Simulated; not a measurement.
# TlPb, a composed functional: a self-consistent calculation at fixed positions

Program: an electronic-structure code (development build), plane waves with its own PAW datasets. The cell is a known structure type with other elements put in, at an estimated volume, with no exact symmetry. It was generated, and needn't be a real material.

## Input

Lengths are in Å, energies in eV and positions fractional. Keys for the starting density, mixing and convergence are left out.

```yaml
crystal:
  lattice:
    - [3.79370856, 0.02614965, -0.01238314]
    - [0.02614965, 3.83744678, -0.07146492]
    - [-0.01238314, -0.07146492, 3.89533391]
  atoms:
    - { symbol: Tl, position: [0.518816, 0.526758, 0.51604] }
    - { symbol: Pb, position: [0.080618, 0.946556, 0.090388] }
kpoints:
  mp_grid: { grid: [5, 5, 5], shift: [0.0, 0.0, 0.5] }
magnetization:
  spin_polarized: false
scf:
  occupations: { method: fermi_dirac, width: 0.0164 }
  lower_state_search: "off"
hamiltonian:
  pseudopotentials: { kind: paw }
  xc: { exchange: { slater: 0.73, rpw86: 0.27 }, correlation: pbe }
basis:
  ecutwfc: 420
```

## Result

- Free energy: -22815.4428 eV per cell, -11407.7214 eV per atom (its zero depends on the PAW datasets)
- Energy extrapolated to zero smearing: -22815.4424 eV per cell
- Valence electrons: 27
- k-points at the start of the run: 63
- Spin: not polarised

Electrons near each atom are the smooth valence density's integral over a sphere (radii in Å: Tl 1.40, Pb 1.40). The spheres may overlap, only waves up to 11 Å⁻¹ are summed, and the values aren't ionic charges.

| Atom | Electrons |
|---|---|
| Tl 1 | 11.30 |
| Pb 2 | 11.99 |

Long-wave Fourier components of the smooth valence density, as its integral over the cell times exp(-iG·r), in electrons:

| h k l | d, Å | Re | Im |
|---|---|---|---|
| 0 0 1 | 3.893 | -0.77 | -4.15 |
| 0 1 0 | 3.835 | 0.24 | 4.46 |
| 1 0 0 | 3.793 | -0.46 | -3.42 |
| 0 1 -1 | 2.784 | 10.5 | 4.95 |
| 1 0 -1 | 2.725 | 12.8 | 0.30 |
| 1 1 0 | 2.715 | 12.4 | -2.85 |
| 1 0 1 | 2.709 | 9.09 | -7.13 |
| 0 1 1 | 2.683 | 12.2 | -3.11 |
| 1 -1 0 | 2.679 | 10.3 | -4.56 |
| 1 1 -1 | 2.260 | 0.18 | 2.87 |
| 1 -1 1 | 2.229 | -3.76 | -4.78 |
| 1 1 1 | 2.196 | -0.47 | -1.65 |
| 1 -1 -1 | 2.185 | 0.36 | -2.00 |
| 0 0 2 | 1.947 | 5.21 | -4.38 |

This state isn't known to be the ground state.
